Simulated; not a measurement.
# Te4Ce2Mg2, r2SCAN: a self-consistent calculation at fixed positions

Program: an electronic-structure code (development build), plane waves with its own PAW datasets. The cell is a known structure type with other elements put in, at an estimated volume. It was generated, and needn't be a real material.

## Input

Lengths are in Å, energies in eV and positions fractional. Keys for the starting density, mixing and convergence are left out.

```yaml
crystal:
  lattice:
    - [4.598453, 0.0, 0.0]
    - [0.0, 4.598453, 0.0]
    - [0.0, 0.0, 9.87388]
  atoms:
    - { symbol: Te, position: [0.25, 0.25, 0.8189] }
    - { symbol: Te, position: [0.75, 0.75, 0.1811] }
    - { symbol: Ce, position: [0.75, 0.75, 0.7615] }
    - { symbol: Ce, position: [0.25, 0.25, 0.2385] }
    - { symbol: Te, position: [0.75, 0.25, 0.5] }
    - { symbol: Te, position: [0.25, 0.75, 0.5] }
    - { symbol: Mg, position: [0.75, 0.25, 0.0] }
    - { symbol: Mg, position: [0.25, 0.75, 0.0] }
kpoints:
  mp_grid: { grid: [4, 4, 2], shift: [0.5, 0.5, 0.0] }
magnetization:
  spin_polarized: false
scf:
  occupations: { method: fermi_dirac, width: 0.0453 }
  lower_state_search: standard
hamiltonian:
  pseudopotentials: { kind: paw }
  xc: r2scan
basis:
  ecutwfc: 500
```

## Result

- Free energy: -45015.6533 eV per cell, -5626.9567 eV per atom (its zero depends on the PAW datasets)
- Energy extrapolated to zero smearing: -45015.5991 eV per cell
- Valence electrons: 108
- k-points at the start of the run: 6
- Spin: not polarised

Electrons near each atom are the smooth valence density's integral over a sphere (radii in Å: Te 1.40, Ce 1.40, Mg 1.40). The spheres may overlap, only waves up to 11 Å⁻¹ are summed, and the values aren't ionic charges.

| Atom | Electrons |
|---|---|
| Te 1 | 14.21 |
| Te 2 | 14.21 |
| Ce 3 | 9.35 |
| Ce 4 | 9.35 |
| Te 5 | 14.06 |
| Te 6 | 14.06 |
| Mg 7 | 9.08 |
| Mg 8 | 9.08 |

Long-wave Fourier components of the smooth valence density, as its integral over the cell times exp(-iG·r), in electrons:

| h k l | d, Å | Re | Im |
|---|---|---|---|
| 0 0 1 | 9.874 | 3.07 | 0.00 |
| 0 0 2 | 4.937 | 10.1 | 0.00 |
| 0 1 1 | 4.169 | 7.54 | 0.00 |
| 0 1 -1 | 4.169 | -7.54 | 0.00 |
| 1 0 1 | 4.169 | 7.54 | 0.00 |
| 1 0 -1 | 4.169 | -7.54 | 0.00 |
| 0 1 2 | 3.365 | 14.1 | 0.00 |
| 0 1 -2 | 3.365 | -14.1 | 0.00 |
| 1 0 2 | 3.365 | 14.1 | 0.00 |
| 1 0 -2 | 3.365 | -14.1 | 0.00 |
| 0 0 3 | 3.291 | -27.4 | 0.00 |
| 1 1 0 | 3.252 | 4.41 | 0.00 |
| 1 -1 0 | 3.252 | -4.41 | 0.00 |
| 1 1 1 | 3.088 | -13.7 | 0.00 |

This state isn't known to be the ground state.
